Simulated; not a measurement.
# EuS2Rb, PBE: a self-consistent calculation at fixed positions

Program: an electronic-structure code (development build), plane waves with its own PAW datasets. The cell matches entry 4030795 of the Crystallography Open Database, at 1.041 times its volume per atom.

## Input

Lengths are in Å, energies in eV and positions fractional. Keys for the starting density, mixing and convergence are left out.

```yaml
crystal:
  lattice:
    - [2.090519, 3.620884, 0.0]
    - [-2.090519, 3.620884, 0.0]
    - [-2.090519, 1.206958, 7.731779]
  atoms:
    - { symbol: Eu, position: [0.5, 0.0, 0.5] }
    - { symbol: S, position: [0.2319, 0.5362, 0.6957] }
    - { symbol: S, position: [0.7681, 0.4638, 0.3043] }
    - { symbol: Rb, position: [0.0, 0.0, 0.0] }
kpoints:
  mp_grid: { grid: [5, 5, 3], shift: [0.0, 0.0, 0.5] }
magnetization:
  spin_polarized: false
scf:
  occupations: { method: cold, width: 0.0247 }
  lower_state_search: "off"
hamiltonian:
  pseudopotentials: { kind: paw }
  xc: pbe
basis:
  ecutwfc: 420
```

## Result

- Free energy: -13837.9069 eV per cell, -3459.4767 eV per atom (its zero depends on the PAW datasets)
- Energy extrapolated to zero smearing: -13837.9085 eV per cell
- Valence electrons: 38
- k-points at the start of the run: 24
- Spin: not polarised

Electrons near each atom are the smooth valence density's integral over a sphere (radii in Å: Eu 1.40, S 1.32, Rb 1.40). The spheres may overlap, only waves up to 11 Å⁻¹ are summed, and the values aren't ionic charges.

| Atom | Electrons |
|---|---|
| Eu 1 | 14.66 |
| S 2 | 5.32 |
| S 3 | 5.32 |
| Rb 4 | 7.47 |

Long-wave Fourier components of the smooth valence density, as its integral over the cell times exp(-iG·r), in electrons:

| h k l | d, Å | Re | Im |
|---|---|---|---|
| 0 0 1 | 7.732 | -11.1 | 0.00 |
| 0 0 2 | 3.866 | 11.1 | 0.00 |
| 0 1 1 | 3.578 | -5.08 | 0.00 |
| 1 0 0 | 3.578 | -5.08 | 0.00 |
| 1 1 0 | 3.578 | -5.08 | 0.00 |
| 0 1 0 | 3.456 | 9.15 | 0.00 |
| 1 0 -1 | 3.456 | 9.15 | 0.00 |
| 1 1 1 | 3.456 | 9.15 | 0.00 |
| 0 1 2 | 3.071 | 19.1 | 0.00 |
| 1 0 1 | 3.071 | 19.1 | 0.00 |
| 1 1 -1 | 3.071 | 19.1 | 0.00 |
| 0 1 -1 | 2.854 | -2.64 | 0.00 |
| 1 0 -2 | 2.854 | -2.64 | 0.00 |
| 1 1 2 | 2.854 | -2.64 | 0.00 |

A later search on this cell and these settings reached a state 5.6 meV per atom lower, so the state above isn't the ground state.
